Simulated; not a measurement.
# Os2As4, PBE: a self-consistent calculation at fixed positions

Program: an electronic-structure code (development build), plane waves with its own PAW datasets. The cell is strained, with displaced atoms. It was generated, and needn't be a real material.

## Input

Lengths are in Å, energies in eV and positions fractional. Keys for the starting density, mixing and convergence are left out.

```yaml
crystal:
  lattice:
    - [5.427956, -0.050786, -0.15719]
    - [-0.058092, 5.981258, 0.205613]
    - [-0.087511, 0.100073, 3.025833]
  atoms:
    - { symbol: Os, position: [0.010276, 0.00949, 0.988043] }
    - { symbol: Os, position: [0.475834, 0.508613, 0.477055] }
    - { symbol: As, position: [0.182797, 0.316986, 0.039738] }
    - { symbol: As, position: [0.869074, 0.588385, 0.159045] }
    - { symbol: As, position: [0.652427, 0.152949, 0.501505] }
    - { symbol: As, position: [0.305586, 0.891369, 0.545575] }
kpoints:
  mp_grid: { grid: [4, 3, 6], shift: [0.0, 0.0, 0.0] }
magnetization:
  spin_polarized: false
scf:
  occupations: { method: fermi_dirac }
  lower_state_search: "off"
hamiltonian:
  pseudopotentials: { kind: paw }
  xc: pbe
basis:
  ecutwfc: 420
```

## Result

- Free energy: -42191.3078 eV per cell, -7031.8846 eV per atom (its zero depends on the PAW datasets)
- Energy extrapolated to zero smearing: -42191.2815 eV per cell
- Valence electrons: 92
- k-points at the start of the run: 38
- Spin: not polarised

Electrons near each atom are the smooth valence density's integral over a sphere (radii in Å: Os 1.40, As 1.40). The spheres may overlap, only waves up to 11 Å⁻¹ are summed, and the values aren't ionic charges.

| Atom | Electrons |
|---|---|
| Os 1 | 15.59 |
| Os 2 | 15.14 |
| As 3 | 15.10 |
| As 4 | 14.22 |
| As 5 | 14.41 |
| As 6 | 14.69 |

Long-wave Fourier components of the smooth valence density, as the integral over the cell of the density times exp(-iG·r), in electrons:

| h k l | d, Å | Re | Im |
|---|---|---|---|
| 0 1 0 | 5.971 | 1.17 | -7.69 |
| 1 0 0 | 5.421 | 2.36 | -6.81 |
| 1 -1 0 | 4.046 | 6.65 | -6.53 |
| 1 1 0 | 3.981 | 7.66 | -3.50 |
| 0 0 1 | 3.017 | -4.40 | -8.64 |
| 0 2 0 | 2.985 | 14.3 | -3.10 |
| 0 1 1 | 2.768 | -3.45 | 7.15 |
| 2 0 0 | 2.710 | -1.43 | 0.78 |
| 1 0 -1 | 2.702 | 25.8 | 2.34 |
| 1 -2 0 | 2.633 | -25.9 | 3.60 |
| 0 1 -1 | 2.623 | -4.85 | -15.6 |
| 1 2 0 | 2.597 | 28.6 | 1.31 |
| 1 0 1 | 2.575 | 35.9 | -8.31 |
| 1 -1 -1 | 2.527 | 25.4 | 7.37 |

This state isn't known to be the ground state.
